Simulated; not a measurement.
# Cl10Cr2, LDA: a self-consistent calculation at fixed positions

Program: an electronic-structure code (development build), plane waves with its own PAW datasets. The cell is a known structure type with other elements put in, then strained and with its atoms displaced. It was generated, and needn't be a real material.

## Input

Lengths are in Å, energies in eV and positions fractional. Keys for the starting density, mixing and convergence are left out.

```yaml
crystal:
  lattice:
    - [3.925763, 5.643054, -0.058972]
    - [3.767039, -5.531597, 0.091871]
    - [2.109567, 0.138163, -7.970249]
  atoms:
    - { symbol: Cl, position: [0.237889, 0.722217, 0.795585] }
    - { symbol: Cl, position: [0.743077, 0.357846, 0.211956] }
    - { symbol: Cl, position: [0.399684, 0.25103, 0.667229] }
    - { symbol: Cl, position: [0.715433, 0.59714, 0.818986] }
    - { symbol: Cl, position: [0.591468, 0.780562, 0.368437] }
    - { symbol: Cl, position: [0.217279, 0.430811, 0.142255] }
    - { symbol: Cl, position: [0.135009, 0.821393, 0.459591] }
    - { symbol: Cl, position: [0.130032, 0.881479, 0.058548] }
    - { symbol: Cl, position: [0.853326, 0.151147, 0.538236] }
    - { symbol: Cl, position: [0.875506, 0.112286, 0.952777] }
    - { symbol: Cr, position: [0.051489, 0.886329, 0.783278] }
    - { symbol: Cr, position: [0.962818, 0.107583, 0.235951] }
kpoints:
  mp_grid: { grid: [3, 3, 3], shift: [0.5, 0.0, 0.0] }
magnetization:
  spin_polarized: false
scf:
  occupations: { method: cold, width: 0.0314 }
  lower_state_search: "off"
hamiltonian:
  pseudopotentials: { kind: paw }
  xc: lda
basis:
  ecutwfc: 420
```

## Result

- Free energy: -17087.0228 eV per cell, -1423.9186 eV per atom (its zero depends on the PAW datasets)
- Energy extrapolated to zero smearing: -17087.0225 eV per cell
- Valence electrons: 98
- k-points at the start of the run: 14
- Spin: not polarised

Electrons near each atom are the smooth valence density's integral over a sphere (radii in Å: Cl 1.28, Cr 1.40). The spheres may overlap, only waves up to 11 Å⁻¹ are summed, and the values aren't ionic charges.

| Atom | Electrons |
|---|---|
| Cl 1 | 6.24 |
| Cl 2 | 5.96 |
| Cl 3 | 5.97 |
| Cl 4 | 6.00 |
| Cl 5 | 5.95 |
| Cl 6 | 6.07 |
| Cl 7 | 5.96 |
| Cl 8 | 6.06 |
| Cl 9 | 5.97 |
| Cl 10 | 6.03 |
| Cr 11 | 13.40 |
| Cr 12 | 12.93 |

Long-wave Fourier components of the smooth valence density, as its integral over the cell times exp(-iG·r), in electrons:

| h k l | d, Å | Re | Im |
|---|---|---|---|
| 0 0 1 | 7.977 | 5.76 | 0.75 |
| 1 0 0 | 6.255 | 29.7 | -1.04 |
| 0 1 0 | 6.135 | 19.8 | 2.91 |
| 1 -1 0 | 5.584 | 11.2 | -1.65 |
| 1 0 1 | 5.572 | 18.2 | -5.23 |
| 0 1 1 | 5.389 | -17.4 | 0.95 |
| 1 -1 1 | 4.634 | 26.1 | 0.23 |
| 1 -1 -1 | 4.517 | -20.2 | -3.18 |
| 0 1 -1 | 4.466 | 13.0 | -0.88 |
| 1 0 -1 | 4.457 | 0.91 | 0.01 |
| 0 0 2 | 3.989 | -19.4 | 2.07 |
| 1 0 2 | 3.772 | -13.3 | 0.31 |
| 1 1 1 | 3.753 | -5.03 | 0.80 |
| 1 1 0 | 3.722 | 33.5 | -1.06 |

This state isn't known to be the ground state.
